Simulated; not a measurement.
# RbF6CdCs2, a composed functional: a self-consistent calculation at fixed positions

Program: an electronic-structure code (development build), plane waves with its own PAW datasets. The cell is a known structure type with other elements put in, then strained and with its atoms displaced. It was generated, and needn't be a real material.

## Input

Lengths are in Å, energies in eV and positions fractional. Keys for the starting density, mixing and convergence are left out.

```yaml
crystal:
  lattice:
    - [0.051585, 4.832993, 4.890067]
    - [4.883129, 0.039728, 4.901924]
    - [4.883076, 4.844798, 0.039781]
  atoms:
    - { symbol: Rb, position: [0.504618, 0.493157, 0.497804] }
    - { symbol: F, position: [0.769158, 0.234235, 0.223894] }
    - { symbol: F, position: [0.225729, 0.774554, 0.227657] }
    - { symbol: F, position: [0.238027, 0.780139, 0.759284] }
    - { symbol: F, position: [0.764131, 0.229612, 0.783072] }
    - { symbol: F, position: [0.224293, 0.248841, 0.762152] }
    - { symbol: F, position: [0.75979, 0.760476, 0.240013] }
    - { symbol: Cd, position: [0.99284, 0.007384, 0.003513] }
    - { symbol: Cs, position: [0.255744, 0.256433, 0.237631] }
    - { symbol: Cs, position: [0.757563, 0.733673, 0.756292] }
kpoints:
  mp_grid: { grid: [3, 3, 3], shift: [0.0, 0.0, 0.5] }
magnetization:
  spin_polarized: false
scf:
  occupations: { method: gaussian, width: 0.0137 }
  lower_state_search: "off"
hamiltonian:
  pseudopotentials: { kind: paw }
  xc:
    exchange: { pbe: { weight: 1.0, kappa: 1.231, mu: 0.1001 } }
    correlation: lda
basis:
  ecutwfc: 420
```

## Result

- Free energy: -27524.1194 eV per cell, -2752.4119 eV per atom (its zero depends on the PAW datasets)
- Energy extrapolated to zero smearing: -27524.1178 eV per cell
- Valence electrons: 89
- k-points at the start of the run: 14
- Spin: not polarised

Electrons near each atom are the smooth valence density's integral over a sphere (radii in Å: Rb 1.40, F 0.96, Cd 1.40, Cs 1.40). The spheres may overlap, only waves up to 11 Å⁻¹ are summed, and the values aren't ionic charges.

| Atom | Electrons |
|---|---|
| Rb 1 | 7.53 |
| F 2 | 6.64 |
| F 3 | 6.63 |
| F 4 | 6.62 |
| F 5 | 6.64 |
| F 6 | 6.63 |
| F 7 | 6.62 |
| Cd 8 | 18.59 |
| Cs 9 | 6.69 |
| Cs 10 | 6.69 |

Long-wave Fourier components of the smooth valence density, as its integral over the cell times exp(-iG·r), in electrons:

| h k l | d, Å | Re | Im |
|---|---|---|---|
| 1 1 1 | 5.652 | 15.7 | -0.64 |
| 0 0 1 | 5.590 | 15.9 | -0.46 |
| 0 1 0 | 5.590 | 13.8 | -1.23 |
| 1 0 0 | 5.572 | 14.8 | 1.06 |
| 1 1 0 | 4.876 | 24.9 | -0.72 |
| 0 1 1 | 4.857 | 25.2 | -2.52 |
| 1 0 1 | 4.819 | 25.4 | 1.52 |
| 1 2 1 | 3.459 | 15.9 | 0.17 |
| 1 1 2 | 3.439 | 16.3 | -0.05 |
| 2 1 1 | 3.437 | 15.9 | -1.33 |
| 1 0 -1 | 3.423 | 15.5 | 1.28 |
| 0 1 -1 | 3.418 | 15.6 | -1.24 |
| 1 -1 0 | 3.403 | 15.6 | 0.58 |
| 2 2 1 | 2.952 | 9.90 | -0.77 |

This state isn't known to be the ground state.
